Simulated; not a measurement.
# Nb4Co4Se8, r2SCAN: a self-consistent calculation at fixed positions

Program: an electronic-structure code (development build), plane waves with its own PAW datasets. The cell is a known structure type with other elements put in, then strained and with its atoms displaced. It was generated, and needn't be a real material.

## Input

Lengths are in Å, energies in eV and positions fractional. Keys for the starting density, mixing and convergence are left out.

```yaml
crystal:
  lattice:
    - [7.356689, -0.01253, 0.063528]
    - [3.689876, -6.879135, 0.005889]
    - [-0.050539, -0.022366, -5.948131]
  atoms:
    - { symbol: Nb, position: [0.801744, 0.003032, 0.996737] }
    - { symbol: Nb, position: [0.702635, 0.000327, 0.497445] }
    - { symbol: Nb, position: [0.194736, 0.007868, 0.985595] }
    - { symbol: Nb, position: [0.300448, 0.997059, 0.498799] }
    - { symbol: Co, position: [0.44389, 0.126033, 0.843059] }
    - { symbol: Co, position: [0.064221, 0.882093, 0.361693] }
    - { symbol: Co, position: [0.560308, 0.887096, 0.148074] }
    - { symbol: Co, position: [0.943242, 0.121776, 0.639552] }
    - { symbol: Se, position: [0.586629, 0.324366, 0.751546] }
    - { symbol: Se, position: [0.910767, 0.678498, 0.252989] }
    - { symbol: Se, position: [0.41417, 0.67589, 0.253927] }
    - { symbol: Se, position: [0.08679, 0.32689, 0.748282] }
    - { symbol: Se, position: [0.115105, 0.765794, 0.748433] }
    - { symbol: Se, position: [0.393121, 0.222083, 0.248816] }
    - { symbol: Se, position: [0.891993, 0.218499, 0.253836] }
    - { symbol: Se, position: [0.60984, 0.778402, 0.741783] }
kpoints:
  mp_grid: { grid: [3, 3, 3], shift: [0.0, 0.5, 0.5] }
magnetization:
  spin_polarized: false
scf:
  occupations: { method: fermi_dirac }
  lower_state_search: "off"
hamiltonian:
  pseudopotentials: { kind: paw }
  xc: r2scan
basis:
  ecutwfc: 500
```

## Result

- Free energy: -82614.4496 eV per cell, -5163.4031 eV per atom (its zero depends on the PAW datasets)
- Energy extrapolated to zero smearing: -82614.2579 eV per cell
- Valence electrons: 248
- k-points at the start of the run: 14
- Spin: not polarised

Electrons near each atom are the smooth valence density's integral over a sphere (radii in Å: Nb 1.40, Co 1.39, Se 1.40). The spheres may overlap, only waves up to 11 Å⁻¹ are summed, and the values aren't ionic charges.

| Atom | Electrons |
|---|---|
| Nb 1 | 11.55 |
| Nb 2 | 11.61 |
| Nb 3 | 11.51 |
| Nb 4 | 11.61 |
| Co 5 | 17.31 |
| Co 6 | 17.36 |
| Co 7 | 17.25 |
| Co 8 | 17.35 |
| Se 9 | 15.17 |
| Se 10 | 15.15 |
| Se 11 | 15.12 |
| Se 12 | 15.16 |
| Se 13 | 15.16 |
| Se 14 | 15.22 |
| Se 15 | 15.27 |
| Se 16 | 15.22 |

Long-wave Fourier components of the smooth valence density, as its integral over the cell times exp(-iG·r), in electrons:

| h k l | d, Å | Re | Im |
|---|---|---|---|
| 0 1 0 | 6.873 | 74.5 | -1.38 |
| 1 1 0 | 6.495 | 0.34 | 1.37 |
| 1 0 0 | 6.476 | -0.11 | -0.18 |
| 0 0 1 | 5.947 | -3.92 | 1.52 |
| 0 1 1 | 4.514 | 25.8 | -3.15 |
| 0 1 -1 | 4.481 | -28.6 | -0.55 |
| 1 0 -1 | 4.422 | -23.0 | 0.45 |
| 1 1 -1 | 4.412 | -20.9 | 2.39 |
| 1 1 1 | 4.361 | -21.9 | 1.38 |
| 1 0 1 | 4.340 | -19.8 | 0.57 |
| 1 2 0 | 3.895 | 0.13 | -0.90 |
| 1 -1 0 | 3.883 | -0.60 | 0.79 |
| 2 1 0 | 3.678 | 28.6 | -3.41 |
| 0 2 0 | 3.436 | -37.7 | -2.67 |

This state isn't known to be the ground state.
